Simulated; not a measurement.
# LuS2Rb, PBE: a self-consistent calculation at fixed positions

Program: an electronic-structure code (development build), plane waves with its own PAW datasets. The cell is a known structure type with other elements put in, at an estimated volume. It was generated, and needn't be a real material.

## Input

Lengths are in Å, energies in eV and positions fractional. Keys for the starting density, mixing and convergence are left out.

```yaml
crystal:
  lattice:
    - [2.045712, 3.543274, 0.0]
    - [-2.045712, 3.543274, 0.0]
    - [0.0, -2.362183, 7.531727]
  atoms:
    - { symbol: Lu, position: [0.5, 0.5, 0.5] }
    - { symbol: S, position: [0.2321, 0.2321, 0.6963] }
    - { symbol: S, position: [0.7679, 0.7679, 0.3037] }
    - { symbol: Rb, position: [0.0, 0.0, 0.0] }
kpoints:
  mp_grid: { grid: [5, 5, 3], shift: [0.0, 0.0, 0.5] }
magnetization:
  spin_polarized: false
scf:
  occupations: { method: gaussian, width: 0.2391 }
  lower_state_search: "off"
hamiltonian:
  pseudopotentials: { kind: paw }
  xc: pbe
basis:
  ecutwfc: 420
```

## Result

- Free energy: -19811.1107 eV per cell, -4952.7777 eV per atom (its zero depends on the PAW datasets)
- Energy extrapolated to zero smearing: -19811.1107 eV per cell
- Valence electrons: 46
- k-points at the start of the run: 24
- Spin: not polarised

Electrons near each atom are the smooth valence density's integral over a sphere (radii in Å: Lu 1.40, S 1.32, Rb 1.40). The spheres may overlap, only waves up to 11 Å⁻¹ are summed, and the values aren't ionic charges.

| Atom | Electrons |
|---|---|
| Lu 1 | 22.72 |
| S 2 | 5.36 |
| S 3 | 5.36 |
| Rb 4 | 7.49 |

Long-wave Fourier components of the smooth valence density, as its integral over the cell times exp(-iG·r), in electrons:

| h k l | d, Å | Re | Im |
|---|---|---|---|
| 0 0 1 | 7.532 | -19.0 | 0.00 |
| 0 0 2 | 3.766 | 18.7 | 0.00 |
| 1 1 -1 | 3.501 | -12.8 | 0.00 |
| 0 1 0 | 3.501 | -12.8 | 0.00 |
| 1 0 0 | 3.501 | -12.8 | 0.00 |
| 0 1 -1 | 3.381 | 16.7 | 0.00 |
| 1 1 0 | 3.381 | 16.7 | 0.00 |
| 1 0 -1 | 3.381 | 16.7 | 0.00 |
| 0 1 1 | 3.002 | 26.2 | 0.00 |
| 1 1 -2 | 3.002 | 26.2 | 0.00 |
| 1 0 1 | 3.002 | 26.2 | 0.00 |
| 0 1 -2 | 2.788 | -10.2 | 0.00 |
| 1 0 -2 | 2.788 | -10.2 | 0.00 |
| 1 1 1 | 2.788 | -10.2 | 0.00 |

This state isn't known to be the ground state.
